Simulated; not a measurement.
# PC2SH5, r2SCAN0: a self-consistent calculation at fixed positions

Program: an electronic-structure code (development build), plane waves with its own PAW datasets. The system is an isolated atom, molecule or cluster in a periodic box.

## Input

Lengths are in Å, energies in eV and positions fractional. Keys for the starting density, mixing and convergence are left out.

```yaml
crystal:
  lattice:
    - [14.797752, 0.0, 0.0]
    - [0.0, 15.129793, 0.0]
    - [0.0, 0.0, 13.975689]
  atoms:
    - { symbol: P, position: [0.48534982, 0.440634288, 0.584020025] }
    - { symbol: C, position: [0.511724745, 0.534047071, 0.506814712] }
    - { symbol: S, position: [0.617147792, 0.591959896, 0.511390916] }
    - { symbol: C, position: [0.44346705, 0.563699166, 0.453420432] }
    - { symbol: H, position: [0.397193482, 0.447759219, 0.592652888] }
    - { symbol: H, position: [0.491171511, 0.374450052, 0.516187491] }
    - { symbol: H, position: [0.608682545, 0.625549948, 0.594628081] }
    - { symbol: H, position: [0.45646441, 0.621490517, 0.405371919] }
    - { symbol: H, position: [0.382852208, 0.532673882, 0.453454032] }
kpoints:
  mp_grid: { grid: [1, 1, 1], shift: [0, 0, 0] }
magnetization:
  spin_polarized: false
scf:
  occupations: { method: fermi_dirac }
hamiltonian:
  pseudopotentials: { kind: paw }
  xc: r2scan0
basis:
  ecutwfc: 500
```

## Result

- Free energy: -2245.8629 eV per cell, -249.5403 eV per atom (its zero depends on the PAW datasets)
- Valence electrons: 24
- k-points at the start of the run: 1
- Spin: not polarised

Electrons near each atom are the smooth valence density's integral over a sphere (radii in Å: P 1.39, C 1.06, S 1.32, H 0.66). The spheres may overlap, only waves up to 11 Å⁻¹ are summed, and the values aren't ionic charges.

| Atom | Electrons |
|---|---|
| P 1 | 5.32 |
| C 2 | 4.45 |
| S 3 | 5.75 |
| C 4 | 4.63 |
| H 5 | 0.84 |
| H 6 | 0.77 |
| H 7 | 0.83 |
| H 8 | 0.84 |
| H 9 | 0.98 |

Long-wave Fourier components of the smooth valence density, as its integral over the cell times exp(-iG·r), in electrons:

| h k l | d, Å | Re | Im |
|---|---|---|---|
| 0 1 0 | 15.130 | -20.7 | 4.30 |
| 1 0 0 | 14.798 | -20.8 | 1.55 |
| 0 0 1 | 13.976 | -21.8 | 2.23 |
| 1 1 0 | 10.579 | 16.0 | -4.10 |
| 1 -1 0 | 10.579 | 20.2 | 2.22 |
| 0 1 1 | 10.266 | 20.2 | -6.16 |
| 0 1 -1 | 10.266 | 17.5 | -2.26 |
| 1 0 1 | 10.161 | 18.1 | -3.58 |
| 1 0 -1 | 10.161 | 19.7 | 0.35 |
| 1 1 1 | 8.435 | -15.2 | 5.13 |
| 1 1 -1 | 8.435 | -13.7 | 3.19 |
| 1 -1 1 | 8.435 | -16.4 | 0.40 |
| 1 -1 -1 | 8.435 | -20.3 | -4.60 |
| 0 2 0 | 7.565 | 12.8 | -6.71 |

This state isn't known to be the ground state.
